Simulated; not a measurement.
# C2Cl2O4Pb2, r2SCAN: a self-consistent calculation at fixed positions

Program: an electronic-structure code (development build), plane waves with its own PAW datasets. The cell matches entry 1532688 of the Crystallography Open Database, at 1.009 times its volume per atom.

## Input

Lengths are in Å, energies in eV and positions fractional. Keys for the starting density, mixing and convergence are left out.

```yaml
crystal:
  lattice:
    - [2.979188, 2.944236, 0.0]
    - [2.979188, -2.944236, 0.0]
    - [0.861608, 0.0, -9.409231]
  atoms:
    - { symbol: C, position: [0.633, 0.367, 0.5] }
    - { symbol: C, position: [0.367, 0.633, 0.5] }
    - { symbol: Cl, position: [0.273, 0.273, 0.8811] }
    - { symbol: Cl, position: [0.727, 0.727, 0.1189] }
    - { symbol: O, position: [0.788, 0.328, 0.6109] }
    - { symbol: O, position: [0.672, 0.212, 0.3891] }
    - { symbol: O, position: [0.212, 0.672, 0.3891] }
    - { symbol: O, position: [0.328, 0.788, 0.6109] }
    - { symbol: Pb, position: [0.7732, 0.7732, 0.777] }
    - { symbol: Pb, position: [0.2268, 0.2268, 0.223] }
kpoints:
  mp_grid: { grid: [4, 4, 2], shift: [0.5, 0.5, 0.0] }
magnetization:
  spin_polarized: false
scf:
  occupations: { method: fermi_dirac }
  lower_state_search: "off"
hamiltonian:
  pseudopotentials: { kind: paw }
  xc: r2scan
basis:
  ecutwfc: 500
```

## Result

- Free energy: -28789.3018 eV per cell, -2878.9302 eV per atom (its zero depends on the PAW datasets)
- Energy extrapolated to zero smearing: -28789.3018 eV per cell
- Valence electrons: 74
- k-points at the start of the run: 12
- Spin: not polarised

Electrons near each atom are the smooth valence density's integral over a sphere (radii in Å: C 1.06, Cl 1.28, O 0.95, Pb 1.40). The spheres may overlap, only waves up to 11 Å⁻¹ are summed, and the values aren't ionic charges.

| Atom | Electrons |
|---|---|
| C 1 | 5.48 |
| C 2 | 5.48 |
| Cl 3 | 6.21 |
| Cl 4 | 6.21 |
| O 5 | 5.96 |
| O 6 | 5.96 |
| O 7 | 5.96 |
| O 8 | 5.96 |
| Pb 9 | 11.72 |
| Pb 10 | 11.72 |

Long-wave Fourier components of the smooth valence density, as its integral over the cell times exp(-iG·r), in electrons:

| h k l | d, Å | Re | Im |
|---|---|---|---|
| 0 0 1 | 9.409 | -11.3 | 0.00 |
| 0 0 2 | 4.705 | -8.92 | 0.00 |
| 0 1 0 | 4.180 | -4.76 | 0.00 |
| 1 0 0 | 4.180 | -4.76 | 0.00 |
| 0 1 1 | 3.914 | -7.37 | 0.00 |
| 1 0 1 | 3.914 | -7.37 | 0.00 |
| 0 1 -1 | 3.732 | 16.5 | 0.00 |
| 1 0 -1 | 3.732 | 16.5 | 0.00 |
| 0 1 2 | 3.229 | -2.45 | 0.00 |
| 1 0 2 | 3.229 | -2.45 | 0.00 |
| 0 0 3 | 3.136 | -7.34 | 0.00 |
| 0 1 -2 | 3.030 | -8.16 | 0.00 |
| 1 0 -2 | 3.030 | -8.16 | 0.00 |
| 1 1 0 | 2.967 | -3.30 | 0.00 |

This state isn't known to be the ground state.
